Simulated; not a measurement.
# RuZr, r2SCAN: a self-consistent calculation at fixed positions

Program: an electronic-structure code (development build), plane waves with its own PAW datasets. The cell is a known structure type with other elements put in, then strained and with its atoms displaced. It was generated, and needn't be a real material.

## Input

Lengths are in Å, energies in eV and positions fractional. Keys for the starting density, mixing and convergence are left out.

```yaml
crystal:
  lattice:
    - [3.206477, 0.006714, -0.023557]
    - [0.006714, 3.222737, -0.07276]
    - [-0.023557, -0.07276, 3.330597]
  atoms:
    - { symbol: Ru, position: [0.999369, 0.036134, 0.053165] }
    - { symbol: Zr, position: [0.51083, 0.408052, 0.570281] }
kpoints:
  mp_grid: { grid: [6, 6, 5], shift: [0.0, 0.5, 0.0] }
magnetization:
  spin_polarized: false
scf:
  occupations: { method: fermi_dirac }
  lower_state_search: "off"
hamiltonian:
  pseudopotentials: { kind: paw }
  xc: r2scan
basis:
  ecutwfc: 500
```

## Result

- Free energy: -10086.6741 eV per cell, -5043.3370 eV per atom (its zero depends on the PAW datasets)
- Energy extrapolated to zero smearing: -10086.6603 eV per cell
- Valence electrons: 28
- k-points at the start of the run: 90
- Spin: not polarised

Electrons near each atom are the smooth valence density's integral over a sphere (radii in Å: Ru 1.40, Zr 1.40). The spheres may overlap, only waves up to 11 Å⁻¹ are summed, and the values aren't ionic charges.

| Atom | Electrons |
|---|---|
| Ru 1 | 15.38 |
| Zr 2 | 10.30 |

Long-wave Fourier components of the smooth valence density, as the integral over the cell of the density times exp(-iG·r), in electrons:

| h k l | d, Å | Re | Im |
|---|---|---|---|
| 0 0 1 | 3.328 | 4.06 | -0.65 |
| 0 1 0 | 3.220 | 4.67 | -5.90 |
| 1 0 0 | 3.206 | 3.95 | 0.48 |
| 0 1 -1 | 2.367 | 9.59 | 4.40 |
| 1 0 -1 | 2.326 | 10.6 | 3.90 |
| 1 0 1 | 2.293 | 10.2 | -4.25 |
| 1 1 0 | 2.276 | 10.3 | 0.39 |
| 1 -1 0 | 2.268 | 9.96 | -0.77 |
| 0 1 1 | 2.265 | 9.81 | -3.17 |
| 1 1 -1 | 1.916 | 3.56 | -1.77 |
| 1 -1 1 | 1.893 | 3.81 | 1.96 |
| 1 -1 -1 | 1.856 | 1.55 | 3.20 |
| 1 1 1 | 1.843 | 1.51 | -2.77 |
| 0 0 2 | 1.664 | 4.35 | -3.97 |

This state isn't known to be the ground state.
